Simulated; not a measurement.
# Ho3Rh3Tl3, r2SCAN +U: a self-consistent calculation at fixed positions

Program: an electronic-structure code (development build), plane waves with its own PAW datasets. The cell is a known structure type with other elements put in, then strained and with its atoms displaced. It was generated, and needn't be a real material.

## Input

Lengths are in Å, energies in eV and positions fractional. Keys for the starting density, mixing and convergence are left out.

```yaml
crystal:
  lattice:
    - [7.622327, 0.046839, 0.008102]
    - [-3.770599, 6.791526, -0.08601]
    - [0.003903, -0.045586, 3.660582]
  atoms:
    - { symbol: Ho, position: [0.608566, 0.021171, 0.534504], spin: 4.0 }
    - { symbol: Ho, position: [0.396692, 0.404674, 0.452454], spin: 4.0 }
    - { symbol: Ho, position: [0.00734, 0.604156, 0.475984], spin: 4.0 }
    - { symbol: Rh, position: [0.326486, 0.655724, 0.044363], spin: 1.0 }
    - { symbol: Rh, position: [0.654624, 0.338085, 0.952563], spin: 1.0 }
    - { symbol: Tl, position: [0.251316, 0.008942, 0.004457] }
    - { symbol: Tl, position: [0.776867, 0.741385, 0.984091] }
    - { symbol: Tl, position: [0.013903, 0.243001, 0.96271] }
    - { symbol: Rh, position: [0.057798, 0.053487, 0.519899], spin: 1.0 }
kpoints:
  mp_grid: { grid: [3, 3, 5], shift: [0.5, 0.0, 0.5] }
magnetization:
  spin_polarized: true
scf:
  occupations: { method: fermi_dirac, width: 0.0113 }
hamiltonian:
  pseudopotentials: { kind: paw }
  xc: r2scan
  hubbard:
    projectors: all-electron-ortho-atomic
    sites: [{ species: Ho, l: f, u_eff: 5.08 }]
basis:
  ecutwfc: 500
```

## Result

- Free energy: -87619.8500 eV per cell, -9735.5389 eV per atom (its zero depends on the PAW datasets)
- Energy extrapolated to zero smearing: -87619.8491 eV per cell
- Valence electrons: 153
- k-points at the start of the run: 23
- Spin: collinear
- Total spin moment of the cell: about 12.4 μB

Electrons near each atom are the smooth valence density's integral over a sphere (radii in Å: Ho 1.40, Rh 1.40, Tl 1.40). The spheres may overlap, only waves up to 11 Å⁻¹ are summed, and the values aren't ionic charges. The spin moments are the program's own, from other spheres that don't overlap.

| Atom | Electrons | Spin moment, μB |
|---|---|---|
| Ho 1 | 18.72 | 4.07 |
| Ho 2 | 18.89 | 4.05 |
| Ho 3 | 18.77 | 4.06 |
| Rh 4 | 16.29 | -0.09 |
| Rh 5 | 16.32 | -0.10 |
| Tl 6 | 11.68 | 0.00 |
| Tl 7 | 11.45 | 0.01 |
| Tl 8 | 11.74 | 0.00 |
| Rh 9 | 16.87 | -0.01 |

Long-wave Fourier components of the smooth valence density, as its integral over the cell times exp(-iG·r), in electrons:

| h k l | d, Å | Re | Im |
|---|---|---|---|
| 0 1 0 | 6.813 | -2.86 | -7.75 |
| 1 0 0 | 6.687 | 0.81 | -7.98 |
| 1 -1 0 | 6.618 | 2.10 | -3.52 |
| 1 1 0 | 3.923 | 8.28 | 13.5 |
| 1 -2 0 | 3.881 | 4.97 | 18.1 |
| 2 -1 0 | 3.811 | 13.9 | -19.0 |
| 0 0 1 | 3.660 | -7.80 | 0.82 |
| 0 2 0 | 3.406 | 14.7 | -14.6 |
| 2 0 0 | 3.343 | 11.4 | -9.30 |
| 2 -2 0 | 3.309 | 15.0 | -1.67 |
| 0 1 -1 | 3.257 | -13.1 | -4.99 |
| 1 0 -1 | 3.224 | 4.38 | 1.11 |
| 1 -1 1 | 3.222 | -1.38 | -4.23 |
| 1 0 1 | 3.197 | -16.3 | 4.31 |

This state isn't known to be the ground state. An open f shell has many self-consistent states, and a run often ends in a higher one.
